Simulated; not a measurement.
# MgO3B, HSE06: a self-consistent calculation at fixed positions

Program: an electronic-structure code (development build), plane waves with its own PAW datasets. The system is an isolated atom, molecule or cluster in a periodic box.

## Input

Lengths are in Å, energies in eV and positions fractional. Keys for the starting density, mixing and convergence are left out.

```yaml
crystal:
  lattice:
    - [16.813799, 0.0, 0.0]
    - [0.0, 16.813799, 0.0]
    - [0.0, 0.0, 16.813799]
  atoms:
    - { symbol: Mg, position: [0.5, 0.5, 0.5] }
    - { symbol: O, position: [0.405410006, 0.515328153, 0.574760032] }
    - { symbol: B, position: [0.366586751, 0.57702611, 0.553601532] }
    - { symbol: O, position: [0.400607129, 0.641496979, 0.574760032] }
    - { symbol: O, position: [0.293743117, 0.574253154, 0.574760032] }
kpoints:
  mp_grid: { grid: [1, 1, 1], shift: [0, 0, 0] }
magnetization:
  spin_polarized: false
scf:
  occupations: { method: fermi_dirac, width: 0.0191 }
hamiltonian:
  pseudopotentials: { kind: paw }
  xc: hse06
basis:
  ecutwfc: 420
```

## Result

- Free energy: -3774.2737 eV per cell, -754.8547 eV per atom (its zero depends on the PAW datasets)
- Valence electrons: 31
- k-points at the start of the run: 1
- Spin: not polarised

Electrons near each atom are the smooth valence density's integral over a sphere (radii in Å: Mg 1.40, O 0.95, B 1.15). The spheres may overlap, only waves up to 11 Å⁻¹ are summed, and the values aren't ionic charges.

| Atom | Electrons |
|---|---|
| Mg 1 | 8.72 |
| O 2 | 5.85 |
| B 3 | 6.78 |
| O 4 | 5.72 |
| O 5 | 5.69 |

Long-wave Fourier components of the smooth valence density, as its integral over the cell times exp(-iG·r), in electrons:

| h k l | d, Å | Re | Im |
|---|---|---|---|
| 0 0 1 | 16.814 | -28.4 | 9.35 |
| 0 1 0 | 16.814 | -27.2 | 9.46 |
| 1 0 0 | 16.814 | -22.9 | -15.1 |
| 0 1 1 | 11.889 | 21.0 | -16.2 |
| 0 1 -1 | 11.889 | 29.2 | -0.60 |
| 1 0 1 | 11.889 | 27.8 | 7.43 |
| 1 0 -1 | 11.889 | 14.7 | 19.3 |
| 1 1 0 | 11.889 | 27.0 | 6.73 |
| 1 -1 0 | 11.889 | 13.7 | 18.6 |
| 1 1 1 | 9.707 | -27.8 | 1.75 |
| 1 1 -1 | 9.707 | -21.9 | -13.7 |
| 1 -1 1 | 9.707 | -21.1 | -14.5 |
| 1 -1 -1 | 9.707 | -4.98 | -18.4 |
| 0 0 2 | 8.407 | 21.4 | -16.1 |

This state isn't known to be the ground state.
